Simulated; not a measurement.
# Ti2N2Br2, a composed functional: a self-consistent calculation at fixed positions

Program: an electronic-structure code (development build), plane waves with its own PAW datasets. The cell is strained, with displaced atoms. It was generated, and needn't be a real material.

## Input

Lengths are in Å, energies in eV and positions fractional. Keys for the starting density, mixing and convergence are left out.

```yaml
crystal:
  lattice:
    - [3.890957, 0.006438, 0.052416]
    - [0.005491, 3.470235, 0.102054]
    - [0.111212, 0.253901, 7.922072]
  atoms:
    - { symbol: Ti, position: [0.993016, 0.515414, 0.08103], spin: 1.0 }
    - { symbol: Ti, position: [0.495079, 0.969911, 0.921032], spin: 1.0 }
    - { symbol: "N", position: [0.994508, 0.985993, 0.959603] }
    - { symbol: "N", position: [0.492879, 0.503607, 0.061417] }
    - { symbol: Br, position: [0.009165, 0.98255, 0.331972] }
    - { symbol: Br, position: [0.50176, 0.47564, 0.674218] }
kpoints:
  mp_grid: { grid: [3, 3, 1], shift: [0, 0, 0] }
magnetization:
  spin_polarized: true
scf:
  occupations: { method: gaussian, width: 0.0155 }
hamiltonian:
  pseudopotentials: { kind: paw }
  xc: { exchange: pbe, correlation: pbe, exx: { coeff: 0.42 } }
basis:
  ecutwfc: 420
```

## Result

The hybrid ran on the mesh above. Its free energy and density were then corrected to a 5×5×3 mesh, by adding the change that a PBE run showed between the two meshes.

- Free energy: -11347.2427 eV per cell, -1891.2071 eV per atom (its zero depends on the PAW datasets)
- Valence electrons: 48
- k-points at the start of the run: 5
- Spin: collinear, with every site's spin moment under 0.01 μB

Electrons near each atom are the smooth valence density's integral over a sphere (radii in Å: Ti 1.40, N 1.02, Br 1.40). The spheres may overlap, only waves up to 11 Å⁻¹ are summed, and the values aren't ionic charges.

| Atom | Electrons |
|---|---|
| Ti 1 | 11.76 |
| Ti 2 | 11.54 |
| N 3 | 5.17 |
| N 4 | 5.11 |
| Br 5 | 6.14 |
| Br 6 | 6.14 |

Long-wave Fourier components of the smooth valence density, as the integral over the cell of the density times exp(-iG·r), in electrons:

| h k l | d, Å | Re | Im |
|---|---|---|---|
| 0 0 1 | 7.909 | 22.1 | -0.65 |
| 0 0 2 | 3.954 | 11.0 | -0.79 |
| 1 0 0 | 3.890 | 0.01 | -0.14 |
| 1 0 1 | 3.529 | -0.05 | -11.5 |
| 0 1 0 | 3.465 | -0.09 | 2.56 |
| 1 0 -1 | 3.453 | 0.02 | 11.5 |
| 0 1 1 | 3.248 | 0.37 | 6.06 |
| 0 1 -1 | 3.105 | -0.41 | -1.47 |
| 1 0 2 | 2.812 | 0.95 | -3.31 |
| 1 0 -2 | 2.736 | 0.14 | 3.61 |
| 0 1 2 | 2.689 | -0.33 | 19.8 |
| 0 0 3 | 2.636 | 8.78 | -1.00 |
| 1 1 0 | 2.590 | -2.11 | -0.17 |
| 1 -1 0 | 2.585 | -2.17 | -0.54 |

This state isn't known to be the ground state. A hybrid can settle in a wrong state on a partly filled d or f shell, so these values are doubtful.
